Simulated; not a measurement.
# OSnBa3, HSE06 with spin-orbit coupling: a self-consistent calculation at fixed positions

Program: an electronic-structure code (development build), plane waves with its own PAW datasets. The cell matches entry 1525465 of the Crystallography Open Database, at 1.011 times its volume per atom.

## Input

Lengths are in Å, energies in eV and positions fractional. Keys for the starting density, mixing and convergence are left out.

```yaml
crystal:
  lattice:
    - [5.467422, 0.0, 0.0]
    - [0.0, 5.467422, 0.0]
    - [0.0, 0.0, 5.467422]
  atoms:
    - { symbol: O, position: [0.5, 0.5, 0.5] }
    - { symbol: Sn, position: [0.0, 0.0, 0.0] }
    - { symbol: Ba, position: [0.0, 0.5, 0.5] }
    - { symbol: Ba, position: [0.5, 0.0, 0.5] }
    - { symbol: Ba, position: [0.5, 0.5, 0.0] }
kpoints:
  mp_grid: { grid: [2, 2, 2], shift: [0, 0, 0] }
magnetization:
  noncollinear: true
  spin_orbit: true
scf:
  occupations: { method: fermi_dirac }
hamiltonian:
  pseudopotentials: { kind: paw_fr }
  xc: hse06
basis:
  ecutwfc: 420
```

## Result

The hybrid ran on the mesh above. Its free energy and density were then corrected to a 4×4×4 mesh, by adding the change that a PBE run showed between the two meshes.

- Free energy: -24456.5877 eV per cell, -4891.3175 eV per atom (its zero depends on the PAW datasets)
- Valence electrons: 50
- k-points at the start of the run: 4
- Spin: spinor wavefunctions, with every site's spin moment under 0.01 μB

Electrons near each atom are the smooth valence density's integral over a sphere (radii in Å: O 0.95, Sn 1.40, Ba 1.40). The spheres may overlap, only waves up to 11 Å⁻¹ are summed, and the values aren't ionic charges.

| Atom | Electrons |
|---|---|
| O 1 | 5.64 |
| Sn 2 | 12.22 |
| Ba 3 | 7.37 |
| Ba 4 | 7.37 |
| Ba 5 | 7.37 |

Long-wave Fourier components of the smooth valence density, as its integral over the cell times exp(-iG·r), in electrons:

| h k l | d, Å | Re | Im |
|---|---|---|---|
| 0 0 1 | 5.467 | -0.61 | 0.00 |
| 0 1 0 | 5.467 | -0.61 | 0.00 |
| 1 0 0 | 5.467 | -0.61 | 0.00 |
| 0 1 1 | 3.866 | 10.2 | 0.00 |
| 0 1 -1 | 3.866 | 10.2 | 0.00 |
| 1 0 1 | 3.866 | 10.2 | 0.00 |
| 1 0 -1 | 3.866 | 10.2 | 0.00 |
| 1 1 0 | 3.866 | 10.2 | 0.00 |
| 1 -1 0 | 3.866 | 10.2 | 0.00 |
| 1 1 1 | 3.157 | 14.8 | 0.00 |
| 1 1 -1 | 3.157 | 14.8 | 0.00 |
| 1 -1 1 | 3.157 | 14.8 | 0.00 |
| 1 -1 -1 | 3.157 | 14.8 | 0.00 |
| 0 0 2 | 2.734 | 20.3 | 0.00 |

This state isn't known to be the ground state.
